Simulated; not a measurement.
# N2BrC, a composed functional: a self-consistent calculation at fixed positions

Program: an electronic-structure code (development build), plane waves with its own PAW datasets. The cell is a known structure type with other elements put in, then strained and with its atoms displaced. It was generated, and needn't be a real material.

## Input

Lengths are in Å, energies in eV and positions fractional. Keys for the starting density, mixing and convergence are left out.

```yaml
crystal:
  lattice:
    - [1.364237, -3.77356, 0.00232]
    - [0.064372, 2.161116, -3.315178]
    - [4.375572, 3.732231, -0.139632]
  atoms:
    - { symbol: "N", position: [0.45986, 0.631528, 0.276835] }
    - { symbol: "N", position: [0.571922, 0.425833, 0.749346] }
    - { symbol: Br, position: [0.975035, 0.94771, 0.022896] }
    - { symbol: C, position: [0.580885, 0.552284, 0.510827] }
kpoints:
  mp_grid: { grid: [5, 6, 4], shift: [0.0, 0.0, 0.0] }
magnetization:
  spin_polarized: false
scf:
  occupations: { method: tetrahedron }
  lower_state_search: "off"
hamiltonian:
  pseudopotentials: { kind: paw }
  xc: { exchange: { rpbe: 0.79, pbe: 0.21 }, correlation: lda }
basis:
  ecutwfc: 420
```

## Result

- Free energy: -3863.8169 eV per cell, -965.9542 eV per atom (its zero depends on the PAW datasets)
- Valence electrons: 21
- k-points at the start of the run: 62
- Spin: not polarised

Electrons near each atom are the smooth valence density's integral over a sphere (radii in Å: N 1.02, Br 1.40, C 1.06). The spheres may overlap, only waves up to 11 Å⁻¹ are summed, and the values aren't ionic charges.

| Atom | Electrons |
|---|---|
| N 1 | 5.08 |
| N 2 | 4.98 |
| Br 3 | 5.76 |
| C 4 | 5.09 |

Long-wave Fourier components of the smooth valence density, as its integral over the cell times exp(-iG·r), in electrons:

| h k l | d, Å | Re | Im |
|---|---|---|---|
| 0 0 1 | 5.203 | 1.21 | -0.46 |
| 1 -1 -1 | 3.397 | -5.39 | -0.85 |
| 1 0 0 | 3.389 | -5.62 | 2.37 |
| 0 1 0 | 3.292 | -4.82 | 2.78 |
| 0 1 1 | 3.178 | 9.59 | -1.54 |
| 1 0 -1 | 3.133 | 7.90 | -0.12 |
| 1 -1 0 | 3.131 | 8.90 | -0.61 |
| 1 -1 -2 | 2.624 | 1.69 | -0.41 |
| 1 0 1 | 2.616 | 2.06 | -0.71 |
| 0 0 2 | 2.601 | -1.93 | 0.12 |
| 0 1 -1 | 2.505 | 0.32 | 0.63 |
| 0 1 2 | 2.359 | 3.42 | -0.40 |
| 1 0 -2 | 2.291 | 4.20 | 1.51 |
| 1 -1 1 | 2.287 | 3.75 | -0.07 |

This state isn't known to be the ground state.
